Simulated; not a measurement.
# F6K2Ir, a composed functional: a self-consistent calculation at fixed positions

Program: an electronic-structure code (development build), plane waves with its own PAW datasets. The cell is strained, with displaced atoms. It was generated, and needn't be a real material.

## Input

Lengths are in Å, energies in eV and positions fractional. Keys for the starting density, mixing and convergence are left out.

```yaml
crystal:
  lattice:
    - [5.950682, 0.005848, -0.004689]
    - [-2.970276, 5.135627, -0.023037]
    - [-0.003767, -0.023545, 4.698418]
  atoms:
    - { symbol: F, position: [0.165615, 0.830563, 0.230848] }
    - { symbol: F, position: [0.169034, 0.317507, 0.227442] }
    - { symbol: F, position: [0.678691, 0.844902, 0.223866] }
    - { symbol: F, position: [0.842371, 0.161294, 0.790136] }
    - { symbol: F, position: [0.325637, 0.163281, 0.780871] }
    - { symbol: F, position: [0.836676, 0.67319, 0.773544] }
    - { symbol: K, position: [0.337093, 0.660353, 0.70686] }
    - { symbol: K, position: [0.678356, 0.341155, 0.287625] }
    - { symbol: Ir, position: [0.004821, 0.006867, 0.004532] }
kpoints:
  mp_grid: { grid: [4, 4, 4], shift: [0.0, 0.0, 0.5] }
magnetization:
  spin_polarized: false
scf:
  occupations: { method: fermi_dirac, width: 0.1332 }
  lower_state_search: "off"
hamiltonian:
  pseudopotentials: { kind: paw }
  xc: { exchange: pbe, correlation: pbe }
basis:
  ecutwfc: 420
```

## Result

- Free energy: -19864.1679 eV per cell, -2207.1298 eV per atom (its zero depends on the PAW datasets)
- Energy extrapolated to zero smearing: -19863.9938 eV per cell
- Valence electrons: 77
- k-points at the start of the run: 32
- Spin: not polarised

Electrons near each atom are the smooth valence density's integral over a sphere (radii in Å: F 0.96, K 1.40, Ir 1.40). The spheres may overlap, only waves up to 11 Å⁻¹ are summed, and the values aren't ionic charges.

| Atom | Electrons |
|---|---|
| F 1 | 6.67 |
| F 2 | 6.73 |
| F 3 | 6.69 |
| F 4 | 6.72 |
| F 5 | 6.69 |
| F 6 | 6.68 |
| K 7 | 7.79 |
| K 8 | 7.79 |
| Ir 9 | 16.37 |

Long-wave Fourier components of the smooth valence density, as the integral over the cell of the density times exp(-iG·r), in electrons:

| h k l | d, Å | Re | Im |
|---|---|---|---|
| 1 0 0 | 5.154 | 14.5 | -0.29 |
| 1 -1 0 | 5.145 | 14.7 | 0.46 |
| 0 1 0 | 5.138 | 14.0 | -0.67 |
| 0 0 1 | 4.698 | 16.2 | -0.63 |
| 0 1 -1 | 3.485 | 14.0 | -0.78 |
| 1 0 -1 | 3.483 | 13.2 | 0.80 |
| 1 -1 1 | 3.476 | 13.0 | 0.82 |
| 1 -1 -1 | 3.463 | 13.5 | 0.04 |
| 1 0 1 | 3.461 | 13.5 | -0.27 |
| 0 1 1 | 3.450 | 13.8 | -2.08 |
| 2 -1 0 | 2.975 | 8.75 | -0.96 |
| 1 1 0 | 2.971 | 8.77 | -0.93 |
| 1 -2 0 | 2.966 | 8.83 | 2.22 |
| 2 0 0 | 2.577 | -11.7 | 0.51 |

This state isn't known to be the ground state.
